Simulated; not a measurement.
# Ca3V2O8, a composed functional: a self-consistent calculation at fixed positions

Program: an electronic-structure code (development build), plane waves with its own PAW datasets. The cell is strained, with displaced atoms. It was generated, and needn't be a real material.

## Input

Lengths are in Å, energies in eV and positions fractional. Keys for the starting density, mixing and convergence are left out.

```yaml
crystal:
  lattice:
    - [4.86334243, 2.55687134, -0.01662641]
    - [4.9065612, -2.6338102, -0.00324531]
    - [3.25024789, -0.00996841, -6.40909125]
  atoms:
    - { symbol: Ca, position: [0.00490627, 0.005958, 0.98688556] }
    - { symbol: Ca, position: [0.79008707, 0.79823423, 0.60334811] }
    - { symbol: Ca, position: [0.21442961, 0.19744727, 0.39660116] }
    - { symbol: V, position: [0.58253798, 0.59514825, 0.22497178] }
    - { symbol: V, position: [0.4004048, 0.41069622, 0.78217619] }
    - { symbol: O, position: [0.73663323, 0.7280557, 0.29390273] }
    - { symbol: O, position: [0.27724188, 0.27216386, 0.7067779] }
    - { symbol: O, position: [0.68303283, 0.66307555, 0.96962241] }
    - { symbol: O, position: [0.32266001, 0.31827171, 0.04432402] }
    - { symbol: O, position: [0.7906798, 0.2615788, 0.68701792] }
    - { symbol: O, position: [0.74898997, 0.21722847, 0.30227642] }
    - { symbol: O, position: [0.2083741, 0.75733104, 0.30689678] }
    - { symbol: O, position: [0.23455844, 0.79677244, 0.69208589] }
kpoints:
  mp_grid: { grid: [4, 4, 3], shift: [0.0, 0.0, 0.5] }
magnetization:
  spin_polarized: false
scf:
  occupations: { method: methfessel_paxton, width: 0.038 }
  lower_state_search: "off"
hamiltonian:
  pseudopotentials: { kind: paw }
  xc:
    exchange: { pbe: { weight: 1.0, kappa: 1.117, mu: 0.1993 } }
    correlation: lyp
basis:
  ecutwfc: 420
```

## Result

- Free energy: -15818.2470 eV per cell, -1216.7882 eV per atom (its zero depends on the PAW datasets)
- Energy extrapolated to zero smearing: -15818.2470 eV per cell
- Valence electrons: 104
- k-points at the start of the run: 26
- Spin: not polarised

Electrons near each atom are the smooth valence density's integral over a sphere (radii in Å: Ca 1.40, V 1.40, O 0.95). The spheres may overlap, only waves up to 11 Å⁻¹ are summed, and the values aren't ionic charges.

| Atom | Electrons |
|---|---|
| Ca 1 | 8.42 |
| Ca 2 | 8.45 |
| Ca 3 | 8.49 |
| V 4 | 15.52 |
| V 5 | 15.27 |
| O 6 | 5.77 |
| O 7 | 5.86 |
| O 8 | 5.79 |
| O 9 | 5.75 |
| O 10 | 5.74 |
| O 11 | 5.76 |
| O 12 | 5.80 |
| O 13 | 5.75 |

Long-wave Fourier components of the smooth valence density, as its integral over the cell times exp(-iG·r), in electrons:

| h k l | d, Å | Re | Im |
|---|---|---|---|
| 0 0 1 | 6.402 | -0.98 | -0.10 |
| 1 1 1 | 4.735 | -11.3 | -0.04 |
| 0 1 0 | 4.491 | -9.20 | -0.28 |
| 1 0 0 | 4.425 | -9.02 | -0.94 |
| 1 1 0 | 4.352 | 7.22 | -0.53 |
| 0 1 1 | 4.153 | 5.93 | -0.41 |
| 1 0 1 | 4.122 | 6.75 | 1.12 |
| 1 1 2 | 3.426 | -12.5 | 0.10 |
| 0 1 -1 | 3.334 | -14.2 | -0.79 |
| 1 0 -1 | 3.296 | -13.2 | -1.79 |
| 0 0 2 | 3.201 | -20.8 | 0.49 |
| 1 1 -1 | 3.018 | 20.1 | -0.29 |
| 0 1 2 | 2.947 | 19.2 | 0.18 |
| 1 0 2 | 2.943 | 19.9 | 1.27 |

This state isn't known to be the ground state.
